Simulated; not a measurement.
# P12Sb4, a composed functional: a self-consistent calculation at fixed positions

Program: an electronic-structure code (development build), plane waves with its own PAW datasets. The cell is a known structure type with other elements put in, at an estimated volume. It was generated, and needn't be a real material.

## Input

Lengths are in Å, energies in eV and positions fractional. Keys for the starting density, mixing and convergence are left out.

```yaml
crystal:
  lattice:
    - [8.829665, 0.0, 0.0]
    - [0.0, 10.731708, 0.0]
    - [0.0, 0.0, 3.856435]
  atoms:
    - { symbol: P, position: [0.6233, 0.8635, 0.9606] }
    - { symbol: P, position: [0.8767, 0.1365, 0.4606] }
    - { symbol: P, position: [0.1233, 0.6365, 0.0394] }
    - { symbol: P, position: [0.3767, 0.3635, 0.5394] }
    - { symbol: P, position: [0.454, 0.1351, 0.9779] }
    - { symbol: P, position: [0.046, 0.8649, 0.4779] }
    - { symbol: P, position: [0.954, 0.3649, 0.0221] }
    - { symbol: P, position: [0.546, 0.6351, 0.5221] }
    - { symbol: P, position: [0.2612, 0.8826, 0.9793] }
    - { symbol: P, position: [0.2388, 0.1174, 0.4793] }
    - { symbol: P, position: [0.7612, 0.6174, 0.0207] }
    - { symbol: P, position: [0.7388, 0.3826, 0.5207] }
    - { symbol: Sb, position: [0.4492, 0.9641, 0.266] }
    - { symbol: Sb, position: [0.0508, 0.0359, 0.766] }
    - { symbol: Sb, position: [0.9492, 0.5359, 0.734] }
    - { symbol: Sb, position: [0.5508, 0.4641, 0.234] }
kpoints:
  mp_grid: { grid: [2, 2, 5], shift: [0.0, 0.5, 0.5] }
magnetization:
  spin_polarized: false
scf:
  occupations: { method: fermi_dirac }
  lower_state_search: "off"
hamiltonian:
  pseudopotentials: { kind: paw }
  xc: { exchange: { rpw86: 0.66, b88: 0.34 }, correlation: pbe }
basis:
  ecutwfc: 420
```

## Result

- Free energy: -35255.5773 eV per cell, -2203.4736 eV per atom (its zero depends on the PAW datasets)
- Energy extrapolated to zero smearing: -35255.3933 eV per cell
- Valence electrons: 120
- k-points at the start of the run: 6
- Spin: not polarised

Electrons near each atom are the smooth valence density's integral over a sphere (radii in Å: P 1.39, Sb 1.40). The spheres may overlap, only waves up to 11 Å⁻¹ are summed, and the values aren't ionic charges.

| Atom | Electrons |
|---|---|
| P 1 | 4.35 |
| P 2 | 4.35 |
| P 3 | 4.35 |
| P 4 | 4.35 |
| P 5 | 4.56 |
| P 6 | 4.56 |
| P 7 | 4.56 |
| P 8 | 4.56 |
| P 9 | 4.65 |
| P 10 | 4.65 |
| P 11 | 4.65 |
| P 12 | 4.65 |
| Sb 13 | 13.88 |
| Sb 14 | 13.88 |
| Sb 15 | 13.88 |
| Sb 16 | 13.88 |

Long-wave Fourier components of the smooth valence density, as its integral over the cell times exp(-iG·r), in electrons:

| h k l | d, Å | Re | Im |
|---|---|---|---|
| 1 1 0 | 6.818 | 0.00 | -23.7 |
| 1 -1 0 | 6.818 | 0.00 | -23.7 |
| 0 2 0 | 5.366 | 41.8 | 0.00 |
| 1 2 0 | 4.585 | 0.00 | -16.9 |
| 1 -2 0 | 4.585 | 0.00 | 16.9 |
| 2 0 0 | 4.415 | 34.7 | 0.00 |
| 2 1 0 | 4.083 | 6.25 | 0.00 |
| 2 -1 0 | 4.083 | -6.25 | 0.00 |
| 0 1 1 | 3.629 | 0.00 | 5.42 |
| 0 1 -1 | 3.629 | 0.00 | 5.42 |
| 1 0 1 | 3.534 | 0.00 | 34.7 |
| 1 0 -1 | 3.534 | 0.00 | -34.7 |
| 2 2 0 | 3.409 | 26.2 | 0.00 |
| 2 -2 0 | 3.409 | 26.2 | 0.00 |

This state isn't known to be the ground state.
